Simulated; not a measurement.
# Ge2N2Br2, LDA: a self-consistent calculation at fixed positions

Program: an electronic-structure code (development build), plane waves with its own PAW datasets. The cell is a known structure type with other elements put in, then strained and with its atoms displaced. It was generated, and needn't be a real material.

## Input

Lengths are in Å, energies in eV and positions fractional. Keys for the starting density, mixing and convergence are left out.

```yaml
crystal:
  lattice:
    - [4.106953, 0.247976, -0.013582]
    - [0.215744, 3.462544, 0.059461]
    - [-0.028712, 0.144476, 8.650372]
  atoms:
    - { symbol: Ge, position: [0.027984, 0.421895, 0.114785] }
    - { symbol: Ge, position: [0.466828, 0.061677, 0.9164] }
    - { symbol: "N", position: [0.023177, 0.02624, 0.940551] }
    - { symbol: "N", position: [0.479769, 0.497757, 0.015552] }
    - { symbol: Br, position: [0.086257, 0.064564, 0.328521] }
    - { symbol: Br, position: [0.496545, 0.495054, 0.688509] }
kpoints:
  mp_grid: { grid: [5, 5, 2], shift: [0.0, 0.0, 0.0] }
magnetization:
  spin_polarized: false
scf:
  occupations: { method: fermi_dirac }
  lower_state_search: "off"
hamiltonian:
  pseudopotentials: { kind: paw }
  xc: lda
basis:
  ecutwfc: 420
```

## Result

- Free energy: -14564.3100 eV per cell, -2427.3850 eV per atom (its zero depends on the PAW datasets)
- Energy extrapolated to zero smearing: -14564.2882 eV per cell
- Valence electrons: 52
- k-points at the start of the run: 26
- Spin: not polarised

Electrons near each atom are the smooth valence density's integral over a sphere (radii in Å: Ge 1.40, N 1.02, Br 1.40). The spheres may overlap, only waves up to 11 Å⁻¹ are summed, and the values aren't ionic charges.

| Atom | Electrons |
|---|---|
| Ge 1 | 13.13 |
| Ge 2 | 13.79 |
| N 3 | 4.75 |
| N 4 | 4.88 |
| Br 5 | 6.14 |
| Br 6 | 6.05 |

Long-wave Fourier components of the smooth valence density, as its integral over the cell times exp(-iG·r), in electrons:

| h k l | d, Å | Re | Im |
|---|---|---|---|
| 0 0 1 | 8.646 | 25.1 | -0.41 |
| 0 0 2 | 4.323 | 8.38 | 1.15 |
| 1 0 0 | 4.083 | -0.50 | -7.59 |
| 1 0 -1 | 3.706 | 0.23 | 13.4 |
| 1 0 1 | 3.679 | -3.04 | -20.0 |
| 0 1 0 | 3.442 | -0.01 | -10.9 |
| 0 1 1 | 3.236 | -1.12 | -0.29 |
| 0 1 -1 | 3.160 | 2.91 | -13.0 |
| 1 0 -2 | 2.983 | -5.01 | 9.47 |
| 1 0 2 | 2.954 | -2.17 | -11.7 |
| 0 0 3 | 2.882 | 4.38 | 2.76 |
| 1 1 0 | 2.806 | -7.58 | -3.62 |
| 0 1 2 | 2.739 | 2.61 | 19.2 |
| 1 1 1 | 2.686 | -13.7 | 2.54 |

This state isn't known to be the ground state.
